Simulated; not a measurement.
# Sb3Hf2Cu, a composed functional: a self-consistent calculation at fixed positions

Program: an electronic-structure code (development build), plane waves with its own PAW datasets. The cell is a crystal's, with a point defect. It was generated, and needn't be a real material.

## Input

Lengths are in Å, energies in eV and positions fractional. Keys for the starting density, mixing and convergence are left out.

```yaml
crystal:
  lattice:
    - [4.01776, -0.043199, -0.014795]
    - [-0.043199, 3.795445, 0.024491]
    - [-0.032426, 0.053676, 8.515908]
  atoms:
    - { symbol: Sb, position: [0.517166, 0.543249, 0.976608] }
    - { symbol: Hf, position: [0.941248, 0.102658, 0.004421] }
    - { symbol: Cu, position: [0.018979, 0.560383, 0.740856] }
    - { symbol: Hf, position: [0.497726, 0.006169, 0.269525] }
    - { symbol: Sb, position: [0.031174, 0.487583, 0.401104] }
    - { symbol: Sb, position: [0.491411, 0.924855, 0.632239] }
kpoints:
  mp_grid: { grid: [5, 5, 2], shift: [0.5, 0.0, 0.0] }
magnetization:
  spin_polarized: false
scf:
  occupations: { method: cold, width: 0.0981 }
  lower_state_search: "off"
hamiltonian:
  pseudopotentials: { kind: paw }
  xc: { exchange: { b88: 0.42, rpw86: 0.58 }, correlation: lyp }
basis:
  ecutwfc: 420
```

## Result

- Free energy: -57730.1583 eV per cell, -9621.6930 eV per atom (its zero depends on the PAW datasets)
- Energy extrapolated to zero smearing: -57730.1582 eV per cell
- Valence electrons: 116
- k-points at the start of the run: 26
- Spin: not polarised

Electrons near each atom are the smooth valence density's integral over a sphere (radii in Å: Sb 1.40, Hf 1.40, Cu 1.40). The spheres may overlap, only waves up to 11 Å⁻¹ are summed, and the values aren't ionic charges.

| Atom | Electrons |
|---|---|
| Sb 1 | 13.59 |
| Hf 2 | 24.31 |
| Cu 3 | 18.62 |
| Hf 4 | 24.03 |
| Sb 5 | 13.24 |
| Sb 6 | 13.16 |

Long-wave Fourier components of the smooth valence density, as its integral over the cell times exp(-iG·r), in electrons:

| h k l | d, Å | Re | Im |
|---|---|---|---|
| 0 0 1 | 8.515 | 13.5 | -2.55 |
| 0 0 2 | 4.258 | -2.45 | 4.71 |
| 1 0 0 | 4.017 | 3.77 | 3.65 |
| 0 1 0 | 3.795 | 9.65 | -0.10 |
| 1 0 -1 | 3.643 | 7.32 | -9.11 |
| 1 0 1 | 3.623 | 9.08 | 29.7 |
| 0 1 1 | 3.482 | -4.67 | -34.2 |
| 0 1 -1 | 3.450 | 17.2 | 11.2 |
| 1 0 -2 | 2.932 | 12.3 | 1.02 |
| 1 0 2 | 2.911 | 14.5 | 16.1 |
| 0 1 2 | 2.851 | 2.97 | -26.3 |
| 0 0 3 | 2.838 | 42.1 | 0.72 |
| 0 1 -2 | 2.815 | -4.97 | 0.07 |
| 1 -1 0 | 2.789 | -28.8 | 16.5 |

This state isn't known to be the ground state.
